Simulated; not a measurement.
# Au3Sb, a composed functional: a self-consistent calculation at fixed positions

Program: an electronic-structure code (development build), plane waves with its own PAW datasets. The cell is a known structure type with other elements put in, then strained and with its atoms displaced. It was generated, and needn't be a real material.

## Input

Lengths are in Å, energies in eV and positions fractional. Keys for the starting density, mixing and convergence are left out.

```yaml
crystal:
  lattice:
    - [4.313615, 0.002446, -0.001577]
    - [0.002446, 4.31746, -0.000999]
    - [-0.001577, -0.000999, 4.314669]
  atoms:
    - { symbol: Au, position: [0.002436, 0.507294, 0.493372] }
    - { symbol: Au, position: [0.429701, 0.011227, 0.572654] }
    - { symbol: Au, position: [0.545542, 0.581711, 0.964572] }
    - { symbol: Sb, position: [0.004365, 0.93584, 0.922145] }
kpoints:
  mp_grid: { grid: [4, 4, 4], shift: [0.5, 0.5, 0.5] }
magnetization:
  spin_polarized: false
scf:
  occupations: { method: fermi_dirac, width: 0.0284 }
  lower_state_search: "off"
hamiltonian:
  pseudopotentials: { kind: paw }
  xc: { exchange: r2scan, correlation: pbesol }
basis:
  ecutwfc: 500
```

## Result

- Free energy: -46038.6187 eV per cell, -11509.6547 eV per atom (its zero depends on the PAW datasets)
- Energy extrapolated to zero smearing: -46038.6153 eV per cell
- Valence electrons: 72
- k-points at the start of the run: 32
- Spin: not polarised

Electrons near each atom are the smooth valence density's integral over a sphere (radii in Å: Au 1.40, Sb 1.40). The spheres may overlap, only waves up to 11 Å⁻¹ are summed, and the values aren't ionic charges.

| Atom | Electrons |
|---|---|
| Au 1 | 17.89 |
| Au 2 | 18.06 |
| Au 3 | 18.01 |
| Sb 4 | 13.36 |

Long-wave Fourier components of the smooth valence density, as its integral over the cell times exp(-iG·r), in electrons:

| h k l | d, Å | Re | Im |
|---|---|---|---|
| 0 1 0 | 4.317 | -2.68 | 11.3 |
| 0 0 1 | 4.315 | -3.80 | 14.5 |
| 1 0 0 | 4.314 | -1.63 | -2.70 |
| 1 1 0 | 3.053 | -6.35 | -8.95 |
| 0 1 -1 | 3.053 | 1.01 | 1.69 |
| 1 0 -1 | 3.052 | -7.09 | 11.5 |
| 0 1 1 | 3.051 | -4.06 | 16.3 |
| 1 -1 0 | 3.050 | -2.49 | -7.26 |
| 1 0 1 | 3.049 | -3.84 | 4.28 |
| 1 1 -1 | 2.493 | 28.6 | -2.93 |
| 1 1 1 | 2.491 | 32.3 | -0.76 |
| 1 -1 -1 | 2.491 | 29.3 | 2.16 |
| 1 -1 1 | 2.490 | 35.5 | 5.90 |
| 0 2 0 | 2.159 | 24.4 | -4.15 |

This state isn't known to be the ground state.
